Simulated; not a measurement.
# Ca2In4As4, a composed functional: a self-consistent calculation at fixed positions

Program: an electronic-structure code (development build), plane waves with its own PAW datasets. The cell is a known structure type with other elements put in, at an estimated volume. It was generated, and needn't be a real material.

## Input

Lengths are in Å, energies in eV and positions fractional. Keys for the starting density, mixing and convergence are left out.

```yaml
crystal:
  lattice:
    - [2.071179, 3.587383, 0.0]
    - [-2.071179, 3.587383, 0.0]
    - [0.0, 0.0, 17.928934]
  atoms:
    - { symbol: Ca, position: [0.0, 0.0, 0.5] }
    - { symbol: Ca, position: [0.0, 0.0, 0.0] }
    - { symbol: In, position: [0.6667, 0.6666, 0.32934] }
    - { symbol: In, position: [0.3334, 0.3333, 0.82934] }
    - { symbol: In, position: [0.6667, 0.6666, 0.17066] }
    - { symbol: In, position: [0.3333, 0.3333, 0.67066] }
    - { symbol: As, position: [0.3333, 0.3334, 0.39679] }
    - { symbol: As, position: [0.6666, 0.6667, 0.89679] }
    - { symbol: As, position: [0.3333, 0.3334, 0.10321] }
    - { symbol: As, position: [0.6667, 0.6667, 0.60321] }
kpoints:
  mp_grid: { grid: [5, 5, 1], shift: [0.0, 0.0, 0.5] }
magnetization:
  spin_polarized: false
scf:
  occupations: { method: fermi_dirac }
  lower_state_search: "off"
hamiltonian:
  pseudopotentials: { kind: paw }
  xc: { exchange: r2scan, correlation: pbesol }
basis:
  ecutwfc: 500
```

## Result

- Free energy: -45622.5982 eV per cell, -4562.2598 eV per atom (its zero depends on the PAW datasets)
- Energy extrapolated to zero smearing: -45622.5982 eV per cell
- Valence electrons: 132
- k-points at the start of the run: 9
- Spin: not polarised

Electrons near each atom are the smooth valence density's integral over a sphere (radii in Å: Ca 1.40, In 1.40, As 1.40). The spheres may overlap, only waves up to 11 Å⁻¹ are summed, and the values aren't ionic charges.

| Atom | Electrons |
|---|---|
| Ca 1 | 8.40 |
| Ca 2 | 8.40 |
| In 3 | 11.45 |
| In 4 | 11.45 |
| In 5 | 11.45 |
| In 6 | 11.45 |
| As 7 | 14.25 |
| As 8 | 14.25 |
| As 9 | 14.25 |
| As 10 | 14.25 |

Long-wave Fourier components of the smooth valence density, as its integral over the cell times exp(-iG·r), in electrons:

| h k l | d, Å | Re | Im |
|---|---|---|---|
| 0 0 2 | 8.964 | 7.48 | 0.00 |
| 0 0 4 | 4.482 | -43.8 | 0.00 |
| 0 1 0 | 3.587 | -27.4 | 0.00 |
| 1 1 0 | 3.587 | -27.4 | 0.00 |
| 1 0 0 | 3.587 | -27.4 | 0.00 |
| 0 1 1 | 3.518 | 2.66 | 0.02 |
| 0 1 -1 | 3.518 | -2.66 | -0.02 |
| 1 1 1 | 3.518 | -2.66 | -0.01 |
| 1 1 -1 | 3.518 | 2.67 | 0.01 |
| 1 0 1 | 3.518 | 2.66 | -0.01 |
| 1 0 -1 | 3.518 | -2.67 | 0.01 |
| 0 1 2 | 3.331 | 15.2 | 0.00 |
| 0 1 -2 | 3.331 | 15.2 | 0.00 |
| 1 0 2 | 3.331 | 15.2 | -0.01 |

This state isn't known to be the ground state.
